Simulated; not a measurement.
# B4Ce2C4, r2SCAN: a self-consistent calculation at fixed positions

Program: an electronic-structure code (development build), plane waves with its own PAW datasets. The cell is strained, with displaced atoms. It was generated, and needn't be a real material.

## Input

Lengths are in Å, energies in eV and positions fractional. Keys for the starting density, mixing and convergence are left out.

```yaml
crystal:
  lattice:
    - [5.448494, 0.046339, -0.036615]
    - [0.046339, 5.483016, 0.002581]
    - [-0.02622, 0.001848, 3.91674]
  atoms:
    - { symbol: B, position: [0.369304, 0.872207, 0.510164] }
    - { symbol: B, position: [0.146053, 0.358971, 0.500365] }
    - { symbol: B, position: [0.650364, 0.145692, 0.505977] }
    - { symbol: B, position: [0.859432, 0.636244, 0.499534] }
    - { symbol: Ce, position: [0.008735, 0.991732, 0.008513] }
    - { symbol: Ce, position: [0.506547, 0.504005, 0.992718] }
    - { symbol: C, position: [0.174656, 0.656286, 0.508827] }
    - { symbol: C, position: [0.327561, 0.15946, 0.515686] }
    - { symbol: C, position: [0.836388, 0.337851, 0.488279] }
    - { symbol: C, position: [0.656083, 0.839705, 0.514825] }
kpoints:
  mp_grid: { grid: [4, 4, 5], shift: [0.0, 0.0, 0.0] }
magnetization:
  spin_polarized: false
scf:
  occupations: { method: fermi_dirac }
  lower_state_search: standard
hamiltonian:
  pseudopotentials: { kind: paw }
  xc: r2scan
basis:
  ecutwfc: 500
```

## Result

- Free energy: -14816.5818 eV per cell, -1481.6582 eV per atom (its zero depends on the PAW datasets)
- Energy extrapolated to zero smearing: -14816.4077 eV per cell
- Valence electrons: 52
- k-points at the start of the run: 42
- Spin: not polarised

Electrons near each atom are the smooth valence density's integral over a sphere (radii in Å: B 1.15, Ce 1.40, C 1.06). The spheres may overlap, only waves up to 11 Å⁻¹ are summed, and the values aren't ionic charges.

| Atom | Electrons |
|---|---|
| B 1 | 3.73 |
| B 2 | 3.71 |
| B 3 | 3.57 |
| B 4 | 3.51 |
| Ce 5 | 9.32 |
| Ce 6 | 9.33 |
| C 7 | 4.12 |
| C 8 | 4.27 |
| C 9 | 4.25 |
| C 10 | 4.23 |

Long-wave Fourier components of the smooth valence density, as its integral over the cell times exp(-iG·r), in electrons:

| h k l | d, Å | Re | Im |
|---|---|---|---|
| 0 1 0 | 5.482 | 0.01 | 0.41 |
| 1 0 0 | 5.447 | -0.25 | -0.29 |
| 0 0 1 | 3.917 | -6.31 | 0.67 |
| 1 1 0 | 3.897 | 6.83 | -0.91 |
| 1 -1 0 | 3.832 | 6.60 | -0.35 |
| 1 0 -1 | 3.200 | -0.15 | 0.99 |
| 0 1 1 | 3.188 | -0.29 | 0.49 |
| 0 1 -1 | 3.185 | 0.26 | 0.70 |
| 1 0 1 | 3.160 | 0.49 | -0.82 |
| 1 1 -1 | 2.775 | 12.3 | 0.52 |
| 1 -1 -1 | 2.753 | 12.0 | -0.89 |
| 1 1 1 | 2.751 | 11.7 | -0.37 |
| 0 2 0 | 2.741 | 3.00 | 0.16 |
| 1 -1 1 | 2.725 | 11.7 | -0.72 |

This state isn't known to be the ground state.
